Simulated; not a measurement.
# S4Sb3TaB, LDA: a self-consistent calculation at fixed positions

Program: an electronic-structure code (development build), plane waves with its own PAW datasets. The cell is a crystal's, with a point defect. It was generated, and needn't be a real material.

## Input

Lengths are in Å, energies in eV and positions fractional. Keys for the starting density, mixing and convergence are left out.

```yaml
crystal:
  lattice:
    - [-3.950071, 3.778979, 3.754499]
    - [4.037913, -3.832758, 3.89612]
    - [3.955886, 3.838573, -3.808278]
  atoms:
    - { symbol: S, position: [0.354204, 0.367284, 0.37951] }
    - { symbol: S, position: [0.653068, 0.997607, 0.99735] }
    - { symbol: S, position: [0.02637, 0.066541, 0.680615] }
    - { symbol: S, position: [0.030317, 0.656574, 0.97274] }
    - { symbol: Sb, position: [0.976465, 0.46363, 0.498423] }
    - { symbol: Sb, position: [0.509536, 0.031637, 0.493011] }
    - { symbol: Sb, position: [0.521758, 0.540841, 0.037554] }
    - { symbol: Ta, position: [0.039278, 0.016344, 0.023864] }
    - { symbol: B, position: [0.009737, 0.728807, 0.261599] }
kpoints:
  mp_grid: { grid: [4, 3, 3], shift: [0.0, 0.0, 0.0] }
magnetization:
  spin_polarized: false
scf:
  occupations: { method: methfessel_paxton, width: 0.1301 }
  lower_state_search: "off"
hamiltonian:
  pseudopotentials: { kind: paw }
  xc: lda
basis:
  ecutwfc: 420
```

## Result

- Free energy: -32314.8209 eV per cell, -3590.5357 eV per atom (its zero depends on the PAW datasets)
- Energy extrapolated to zero smearing: -32314.8219 eV per cell
- Valence electrons: 85
- k-points at the start of the run: 19
- Spin: not polarised

Electrons near each atom are the smooth valence density's integral over a sphere (radii in Å: S 1.32, Sb 1.40, Ta 1.40, B 1.15). The spheres may overlap, only waves up to 11 Å⁻¹ are summed, and the values aren't ionic charges.

| Atom | Electrons |
|---|---|
| S 1 | 5.22 |
| S 2 | 5.13 |
| S 3 | 5.17 |
| S 4 | 5.47 |
| Sb 5 | 12.79 |
| Sb 6 | 12.79 |
| Sb 7 | 12.79 |
| Ta 8 | 11.24 |
| B 9 | 2.48 |

Long-wave Fourier components of the smooth valence density, as its integral over the cell times exp(-iG·r), in electrons:

| h k l | d, Å | Re | Im |
|---|---|---|---|
| 0 1 0 | 5.589 | 1.28 | -2.25 |
| 0 0 1 | 5.519 | 1.10 | -5.52 |
| 1 -1 0 | 5.509 | 0.70 | -0.84 |
| 1 0 -1 | 5.465 | 1.55 | -3.71 |
| 0 1 -1 | 5.436 | -0.53 | 7.40 |
| 1 0 0 | 5.359 | 3.49 | 0.10 |
| 1 -1 -1 | 3.996 | 33.0 | 3.30 |
| 1 1 -1 | 3.824 | 28.4 | -1.40 |
| 1 -1 1 | 3.808 | 28.3 | -1.75 |
| 1 -2 0 | 3.243 | -4.95 | -0.08 |
| 0 1 1 | 3.230 | 0.79 | 14.4 |
| 1 0 -2 | 3.197 | -6.10 | 4.77 |
| 0 2 -1 | 3.180 | -3.48 | -9.80 |
| 2 -1 -1 | 3.178 | -2.60 | -9.54 |

This state isn't known to be the ground state.
